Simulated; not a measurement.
# Cu2Ge2Ce2, PBE +U: a self-consistent calculation at fixed positions

Program: an electronic-structure code (development build), plane waves with its own PAW datasets. The cell matches entry 1528231 of the Crystallography Open Database, at 0.996 times its volume per atom.

## Input

Lengths are in Å, energies in eV and positions fractional. Keys for the starting density, mixing and convergence are left out.

```yaml
crystal:
  lattice:
    - [4.30558559, 0.0, 0.0]
    - [-2.1527928, 3.72875098, 0.0]
    - [0.0, 0.0, 7.92303653]
  atoms:
    - { symbol: Cu, position: [0.3333, 0.6667, 0.25] }
    - { symbol: Cu, position: [0.6666, 0.3333, 0.75] }
    - { symbol: Ge, position: [0.3333, 0.6667, 0.75] }
    - { symbol: Ge, position: [0.6666, 0.3333, 0.25] }
    - { symbol: Ce, position: [0.0, 0.0, 0.0] }
    - { symbol: Ce, position: [0.0, 0.0, 0.5] }
kpoints:
  mp_grid: { grid: [5, 5, 3], shift: [0.0, 0.0, 0.5] }
magnetization:
  spin_polarized: true
scf:
  occupations: { method: fermi_dirac, width: 0.0161 }
hamiltonian:
  pseudopotentials: { kind: paw }
  xc: pbe
  hubbard:
    projectors: atomic
    sites:
      - { species: Ce, l: f, u_eff: 2.26 }
      - { species: Cu, l: d, u_eff: 5.77 }
basis:
  ecutwfc: 420
```

## Result

- Free energy: -34993.3031 eV per cell, -5832.2172 eV per atom (its zero depends on the PAW datasets)
- Energy extrapolated to zero smearing: -34993.3025 eV per cell
- Valence electrons: 90
- k-points at the start of the run: 18
- Spin: collinear
- Total spin moment of the cell: about 2.2 μB

Electrons near each atom are the smooth valence density's integral over a sphere (radii in Å: Cu 1.40, Ge 1.40, Ce 1.40). The spheres may overlap, only waves up to 11 Å⁻¹ are summed, and the values aren't ionic charges. The spin moments are the program's own, from other spheres that don't overlap.

| Atom | Electrons | Spin moment, μB |
|---|---|---|
| Cu 1 | 18.69 | 0.01 |
| Cu 2 | 18.69 | 0.01 |
| Ge 3 | 13.14 | -0.01 |
| Ge 4 | 13.14 | -0.01 |
| Ce 5 | 9.40 | 1.01 |
| Ce 6 | 9.40 | 1.01 |

Long-wave Fourier components of the smooth valence density, as its integral over the cell times exp(-iG·r), in electrons:

| h k l | d, Å | Re | Im |
|---|---|---|---|
| 0 0 2 | 3.962 | -41.3 | 0.00 |
| 0 1 0 | 3.729 | -14.3 | 0.00 |
| 1 0 0 | 3.729 | -14.4 | -0.01 |
| 1 -1 0 | 3.729 | -14.4 | -0.01 |
| 0 1 1 | 3.374 | 8.59 | 0.00 |
| 0 1 -1 | 3.374 | -8.59 | 0.00 |
| 1 0 1 | 3.374 | -8.59 | 0.00 |
| 1 0 -1 | 3.374 | 8.59 | 0.00 |
| 1 -1 1 | 3.374 | 8.59 | 0.00 |
| 1 -1 -1 | 3.374 | -8.59 | 0.00 |
| 0 1 2 | 2.715 | 30.6 | 0.00 |
| 0 1 -2 | 2.715 | 30.6 | 0.00 |
| 1 0 2 | 2.715 | 30.6 | 0.01 |
| 1 0 -2 | 2.715 | 30.6 | 0.01 |

This state isn't known to be the ground state. An open f shell has many self-consistent states, and a run often ends in a higher one.
